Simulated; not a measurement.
# GeF4, PBE: a self-consistent calculation at fixed positions

Program: an electronic-structure code (development build), plane waves with its own PAW datasets. The system is an isolated atom, molecule or cluster in a periodic box.

## Input

Lengths are in Å, energies in eV and positions fractional. Keys for the starting density, mixing and convergence are left out.

```yaml
crystal:
  lattice:
    - [11.616541, 0.0, 0.0]
    - [0.0, 11.616541, 0.0]
    - [0.0, 0.0, 11.616541]
  atoms:
    - { symbol: Ge, position: [0.5, 0.5, 0.5] }
    - { symbol: F, position: [0.639166284, 0.5, 0.5] }
    - { symbol: F, position: [0.5, 0.639166284, 0.5] }
    - { symbol: F, position: [0.360833716, 0.5, 0.5] }
    - { symbol: F, position: [0.5, 0.360833716, 0.5] }
kpoints:
  mp_grid: { grid: [1, 1, 1], shift: [0.0, 0.0, 0.0] }
magnetization:
  spin_polarized: false
scf:
  occupations: { method: fermi_dirac }
  lower_state_search: "off"
hamiltonian:
  pseudopotentials: { kind: paw }
  xc: pbe
basis:
  ecutwfc: 420
```

## Result

- Free energy: -7526.0185 eV per cell, -1505.2037 eV per atom (its zero depends on the PAW datasets)
- Energy extrapolated to zero smearing: -7526.0185 eV per cell
- Valence electrons: 42
- k-points at the start of the run: 1
- Spin: not polarised

Electrons near each atom are the smooth valence density's integral over a sphere (radii in Å: Ge 1.40, F 0.96). The spheres may overlap, only waves up to 11 Å⁻¹ are summed, and the values aren't ionic charges.

| Atom | Electrons |
|---|---|
| Ge 1 | 17.13 |
| F 2 | 6.83 |
| F 3 | 6.83 |
| F 4 | 6.83 |
| F 5 | 6.83 |

Long-wave Fourier components of the smooth valence density, as its integral over the cell times exp(-iG·r), in electrons:

| h k l | d, Å | Re | Im |
|---|---|---|---|
| 0 0 1 | 11.617 | -41.1 | 0.00 |
| 0 1 0 | 11.617 | -35.9 | 0.00 |
| 1 0 0 | 11.617 | -35.9 | 0.00 |
| 0 1 1 | 8.214 | 35.2 | 0.00 |
| 0 1 -1 | 8.214 | 35.2 | 0.00 |
| 1 0 1 | 8.214 | 35.2 | 0.00 |
| 1 0 -1 | 8.214 | 35.2 | 0.00 |
| 1 1 0 | 8.214 | 30.1 | 0.00 |
| 1 -1 0 | 8.214 | 30.1 | 0.00 |
| 1 1 1 | 6.707 | -29.5 | 0.00 |
| 1 1 -1 | 6.707 | -29.5 | 0.00 |
| 1 -1 1 | 6.707 | -29.5 | 0.00 |
| 1 -1 -1 | 6.707 | -29.5 | 0.00 |
| 0 0 2 | 5.808 | 38.7 | 0.00 |

This state isn't known to be the ground state.
